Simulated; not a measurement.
# Co2N4C2, PBE: a self-consistent calculation at fixed positions

Program: an electronic-structure code (development build), plane waves with its own PAW datasets. The cell is a slab in vacuum. It was generated, and needn't be a real material.

## Input

Lengths are in Å, energies in eV and positions fractional. Keys for the starting density, mixing and convergence are left out.

```yaml
crystal:
  lattice:
    - [10.169578, 0.0, 0.0]
    - [0.654129, -3.270852, 0.0]
    - [0.0, 0.0, 11.609269]
  atoms:
    - { symbol: Co, position: [0.543197, 0.30442, 0.152456] }
    - { symbol: Co, position: [0.002616, 0.065421, 0.044727] }
    - { symbol: "N", position: [0.643172, 0.747164, 0.048165] }
    - { symbol: "N", position: [0.147903, 0.483889, 0.084988] }
    - { symbol: "N", position: [0.953396, 0.109739, 0.221485] }
    - { symbol: "N", position: [0.388917, 0.391648, 0.022427] }
    - { symbol: C, position: [0.761932, 0.703095, 0.014182] }
    - { symbol: C, position: [0.263409, 0.436885, 0.046512] }
kpoints:
  mp_grid: { grid: [2, 6, 1], shift: [0.0, 0.5, 0.0] }
magnetization:
  spin_polarized: false
scf:
  occupations: { method: fermi_dirac }
  lower_state_search: "off"
hamiltonian:
  pseudopotentials: { kind: paw }
  xc: pbe
basis:
  ecutwfc: 420
```

## Result

- Free energy: -12275.1584 eV per cell, -1534.3948 eV per atom (its zero depends on the PAW datasets)
- Energy extrapolated to zero smearing: -12274.8927 eV per cell
- Valence electrons: 62
- k-points at the start of the run: 6
- Spin: not polarised

Electrons near each atom are the smooth valence density's integral over a sphere (radii in Å: Co 1.39, N 1.02, C 1.06). The spheres may overlap, only waves up to 11 Å⁻¹ are summed, and the values aren't ionic charges.

| Atom | Electrons |
|---|---|
| Co 1 | 15.91 |
| Co 2 | 15.95 |
| N 3 | 5.10 |
| N 4 | 5.15 |
| N 5 | 4.15 |
| N 6 | 5.00 |
| C 7 | 4.09 |
| C 8 | 4.99 |

Long-wave Fourier components of the smooth valence density, as the integral over the cell of the density times exp(-iG·r), in electrons:

| h k l | d, Å | Re | Im |
|---|---|---|---|
| 0 0 1 | 11.609 | 47.5 | -28.9 |
| 1 0 0 | 9.972 | 1.38 | 2.36 |
| 1 0 1 | 7.564 | 5.89 | 3.42 |
| 1 0 -1 | 7.564 | 0.39 | -3.52 |
| 0 0 2 | 5.805 | 20.0 | -34.5 |
| 1 0 2 | 5.017 | 10.2 | 0.63 |
| 1 0 -2 | 5.017 | 8.25 | -7.99 |
| 2 0 0 | 4.986 | 23.5 | -8.79 |
| 2 0 1 | 4.581 | 8.21 | -22.4 |
| 2 0 -1 | 4.581 | 21.3 | 9.13 |
| 0 0 3 | 3.870 | 4.08 | -22.4 |
| 2 0 2 | 3.782 | -11.0 | -16.8 |
| 2 0 -2 | 3.782 | 9.63 | 16.1 |
| 1 0 3 | 3.608 | 12.5 | -6.34 |

This state isn't known to be the ground state. Spin polarisation was switched off, and a magnetic state may lie much lower.
